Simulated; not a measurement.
# Ti6Si2Pt4, a composed functional: a self-consistent calculation at fixed positions

Program: an electronic-structure code (development build), plane waves with its own PAW datasets. The cell is disordered. It was generated, and needn't be a real material.

## Input

Lengths are in Å, energies in eV and positions fractional. Keys for the starting density, mixing and convergence are left out.

```yaml
crystal:
  lattice:
    - [6.14582, 1.656954, -0.94488]
    - [0.355697, 4.767218, 1.165431]
    - [0.891112, -0.759201, 6.545726]
  atoms:
    - { symbol: Ti, position: [0.150041, 0.258498, 0.575326] }
    - { symbol: Ti, position: [0.32639, 0.108472, 0.191019] }
    - { symbol: Ti, position: [0.699824, 0.455196, 0.58092] }
    - { symbol: Ti, position: [0.90154, 0.884615, 0.557348] }
    - { symbol: Ti, position: [0.986986, 0.872994, 0.153945] }
    - { symbol: Ti, position: [0.676199, 0.770378, 0.898097] }
    - { symbol: Si, position: [0.972393, 0.316474, 0.912023] }
    - { symbol: Si, position: [0.302229, 0.691025, 0.545773] }
    - { symbol: Pt, position: [0.258833, 0.819838, 0.870034] }
    - { symbol: Pt, position: [0.885322, 0.395255, 0.240591] }
    - { symbol: Pt, position: [0.471456, 0.547856, 0.228217] }
    - { symbol: Pt, position: [0.443257, 0.311028, 0.843289] }
kpoints:
  mp_grid: { grid: [3, 4, 3], shift: [0.5, 0.0, 0.0] }
magnetization:
  spin_polarized: false
scf:
  occupations: { method: fermi_dirac }
  lower_state_search: "off"
hamiltonian:
  pseudopotentials: { kind: paw }
  xc: { exchange: r2scan, correlation: pbesol }
basis:
  ecutwfc: 500
```

## Result

- Free energy: -66534.5152 eV per cell, -5544.5429 eV per atom (its zero depends on the PAW datasets)
- Energy extrapolated to zero smearing: -66534.3379 eV per cell
- Valence electrons: 152
- k-points at the start of the run: 19
- Spin: not polarised

Electrons near each atom are the smooth valence density's integral over a sphere (radii in Å: Ti 1.40, Si 1.40, Pt 1.40). The spheres may overlap, only waves up to 11 Å⁻¹ are summed, and the values aren't ionic charges.

| Atom | Electrons |
|---|---|
| Ti 1 | 11.11 |
| Ti 2 | 10.92 |
| Ti 3 | 11.19 |
| Ti 4 | 10.92 |
| Ti 5 | 11.02 |
| Ti 6 | 11.03 |
| Si 7 | 3.76 |
| Si 8 | 3.99 |
| Pt 9 | 17.43 |
| Pt 10 | 17.40 |
| Pt 11 | 17.27 |
| Pt 12 | 17.31 |

Long-wave Fourier components of the smooth valence density, as its integral over the cell times exp(-iG·r), in electrons:

| h k l | d, Å | Re | Im |
|---|---|---|---|
| 0 0 1 | 6.566 | 12.4 | -2.87 |
| 1 0 0 | 6.147 | -5.07 | -7.53 |
| 1 0 -1 | 4.698 | -23.0 | -1.87 |
| 0 1 0 | 4.664 | -13.8 | -0.42 |
| 1 1 0 | 4.384 | 14.0 | -13.6 |
| 1 0 1 | 4.303 | -8.81 | -21.4 |
| 0 1 1 | 4.108 | 3.05 | 21.4 |
| 1 1 1 | 3.789 | -11.5 | -0.55 |
| 0 1 -1 | 3.556 | 11.0 | 1.61 |
| 1 1 -1 | 3.518 | 14.3 | 6.82 |
| 0 0 2 | 3.283 | -18.3 | -4.77 |
| 1 -1 0 | 3.281 | 21.8 | -18.6 |
| 1 -1 -1 | 3.134 | -7.85 | -8.21 |
| 2 0 0 | 3.073 | 2.27 | 21.4 |

This state isn't known to be the ground state.
